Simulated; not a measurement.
# SiK2Cl6, PBE: a self-consistent calculation at fixed positions

Program: an electronic-structure code (development build), plane waves with its own PAW datasets. The cell is a known structure type with other elements put in, then strained and with its atoms displaced. It was generated, and needn't be a real material.

## Input

Lengths are in Å, energies in eV and positions fractional. Keys for the starting density, mixing and convergence are left out.

```yaml
crystal:
  lattice:
    - [0.032177, 4.83763, 4.921259]
    - [4.736493, 0.077231, 4.876205]
    - [4.781245, 4.837328, 0.032479]
  atoms:
    - { symbol: Si, position: [0.006082, 0.996794, 0.002103] }
    - { symbol: K, position: [0.251929, 0.2556, 0.241305] }
    - { symbol: K, position: [0.753904, 0.749472, 0.750775] }
    - { symbol: Cl, position: [0.803793, 0.215438, 0.203023] }
    - { symbol: Cl, position: [0.22109, 0.775039, 0.201891] }
    - { symbol: Cl, position: [0.184493, 0.803017, 0.800565] }
    - { symbol: Cl, position: [0.795994, 0.224643, 0.774125] }
    - { symbol: Cl, position: [0.209069, 0.206325, 0.772294] }
    - { symbol: Cl, position: [0.776221, 0.788826, 0.214748] }
kpoints:
  mp_grid: { grid: [3, 4, 3], shift: [0.0, 0.0, 0.5] }
magnetization:
  spin_polarized: false
scf:
  occupations: { method: fermi_dirac }
  lower_state_search: "off"
hamiltonian:
  pseudopotentials: { kind: paw }
  xc: pbe
basis:
  ecutwfc: 420
```

## Result

- Free energy: -10198.7799 eV per cell, -1133.1978 eV per atom (its zero depends on the PAW datasets)
- Energy extrapolated to zero smearing: -10198.7799 eV per cell
- Valence electrons: 64
- k-points at the start of the run: 19
- Spin: not polarised

Electrons near each atom are the smooth valence density's integral over a sphere (radii in Å: Si 1.40, K 1.40, Cl 1.28). The spheres may overlap, only waves up to 11 Å⁻¹ are summed, and the values aren't ionic charges.

| Atom | Electrons |
|---|---|
| Si 1 | 5.86 |
| K 2 | 7.80 |
| K 3 | 7.80 |
| Cl 4 | 6.45 |
| Cl 5 | 6.45 |
| Cl 6 | 6.57 |
| Cl 7 | 6.41 |
| Cl 8 | 6.46 |
| Cl 9 | 6.36 |

Long-wave Fourier components of the smooth valence density, as its integral over the cell times exp(-iG·r), in electrons:

| h k l | d, Å | Re | Im |
|---|---|---|---|
| 1 1 1 | 5.605 | 11.5 | 0.33 |
| 0 0 1 | 5.556 | 11.2 | 0.26 |
| 1 0 0 | 5.554 | 12.0 | 0.07 |
| 0 1 0 | 5.486 | 10.2 | -0.11 |
| 1 1 0 | 4.882 | 0.54 | -0.97 |
| 1 0 1 | 4.798 | 0.48 | 0.77 |
| 0 1 1 | 4.742 | 1.13 | 1.92 |
| 2 1 1 | 3.450 | 6.37 | -1.26 |
| 1 0 -1 | 3.406 | 6.61 | -1.94 |
| 1 1 2 | 3.400 | 6.30 | 0.89 |
| 1 2 1 | 3.397 | 6.31 | -0.27 |
| 0 1 -1 | 3.395 | 5.52 | -0.02 |
| 1 -1 0 | 3.346 | 6.46 | -0.08 |
| 2 2 1 | 2.947 | -0.41 | -0.96 |

This state isn't known to be the ground state.
